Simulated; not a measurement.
# Tb2Co2Ge2H2, PBE +U: a self-consistent calculation at fixed positions

Program: an electronic-structure code (development build), plane waves with its own PAW datasets. The cell is disordered. It was generated, and needn't be a real material.

## Input

Lengths are in Å, energies in eV and positions fractional. Keys for the starting density, mixing and convergence are left out.

```yaml
crystal:
  lattice:
    - [4.775691, -0.946507, -0.264638]
    - [-0.483222, 4.872701, -0.973134]
    - [0.039397, 0.216277, 5.914366]
  atoms:
    - { symbol: Tb, position: [0.894153, 0.527828, 0.509368], spin: -6.0 }
    - { symbol: Tb, position: [0.992117, 0.776211, 0.043528], spin: -6.0 }
    - { symbol: Co, position: [0.419769, 0.554718, 0.791199], spin: 3.0 }
    - { symbol: Co, position: [0.538852, 0.119245, 0.925595], spin: 3.0 }
    - { symbol: Ge, position: [0.278965, 0.363401, 0.200493], spin: 0.0 }
    - { symbol: Ge, position: [0.496456, 0.991717, 0.359325], spin: 0.0 }
    - { symbol: H, position: [0.932146, 0.026916, 0.395481], spin: 0.0 }
    - { symbol: H, position: [0.102548, 0.279744, 0.877854], spin: 0.0 }
kpoints:
  mp_grid: { grid: [4, 4, 3], shift: [0.5, 0.5, 0.5] }
magnetization:
  spin_polarized: true
scf:
  occupations: { method: fermi_dirac, width: 0.0952 }
hamiltonian:
  pseudopotentials: { kind: paw }
  xc: pbe
  hubbard:
    projectors: all-electron-ortho-atomic
    sites:
      - { species: Co, l: d, u_eff: 3.99 }
      - { species: Tb, l: f, u_eff: 2.23 }
basis:
  ecutwfc: 420
```

## Result

- Free energy: -38755.4763 eV per cell, -4844.4345 eV per atom (its zero depends on the PAW datasets)
- Energy extrapolated to zero smearing: -38755.4025 eV per cell
- Valence electrons: 102
- k-points at the start of the run: 24
- Spin: collinear
- Total spin moment of the cell: about -8.7 μB

Electrons near each atom are the smooth valence density's integral over a sphere (radii in Å: Tb 1.40, Co 1.39, Ge 1.40, H 0.66). The spheres may overlap, only waves up to 11 Å⁻¹ are summed, and the values aren't ionic charges. The spin moments are the program's own, from other spheres that don't overlap.

| Atom | Electrons | Spin moment, μB |
|---|---|---|
| Tb 1 | 16.79 | -5.95 |
| Tb 2 | 16.85 | -5.92 |
| Co 3 | 16.36 | 1.69 |
| Co 4 | 16.28 | 1.91 |
| Ge 5 | 13.04 | 0.00 |
| Ge 6 | 12.87 | 0.00 |
| H 7 | 0.59 | 0.02 |
| H 8 | 0.59 | 0.00 |

Long-wave Fourier components of the smooth valence density, as its integral over the cell times exp(-iG·r), in electrons:

| h k l | d, Å | Re | Im |
|---|---|---|---|
| 0 0 1 | 5.811 | 13.1 | -2.80 |
| 0 1 0 | 4.722 | -10.7 | 3.02 |
| 1 0 0 | 4.664 | -13.2 | -5.67 |
| 0 1 -1 | 4.042 | 15.6 | 12.0 |
| 1 -1 0 | 3.928 | -9.83 | -12.9 |
| 1 0 -1 | 3.837 | -1.37 | 0.62 |
| 1 0 1 | 3.466 | -11.5 | -19.9 |
| 0 1 1 | 3.376 | 6.82 | -11.3 |
| 1 -1 1 | 3.356 | 7.17 | -2.69 |
| 1 -1 -1 | 3.162 | 15.6 | -5.39 |
| 1 1 0 | 2.925 | -18.4 | 24.6 |
| 0 0 2 | 2.905 | 7.80 | 14.0 |
| 1 1 -1 | 2.822 | 7.57 | 7.68 |
| 0 1 -2 | 2.704 | 2.95 | -6.66 |

This state isn't known to be the ground state. An open f shell has many self-consistent states, and a run often ends in a higher one.
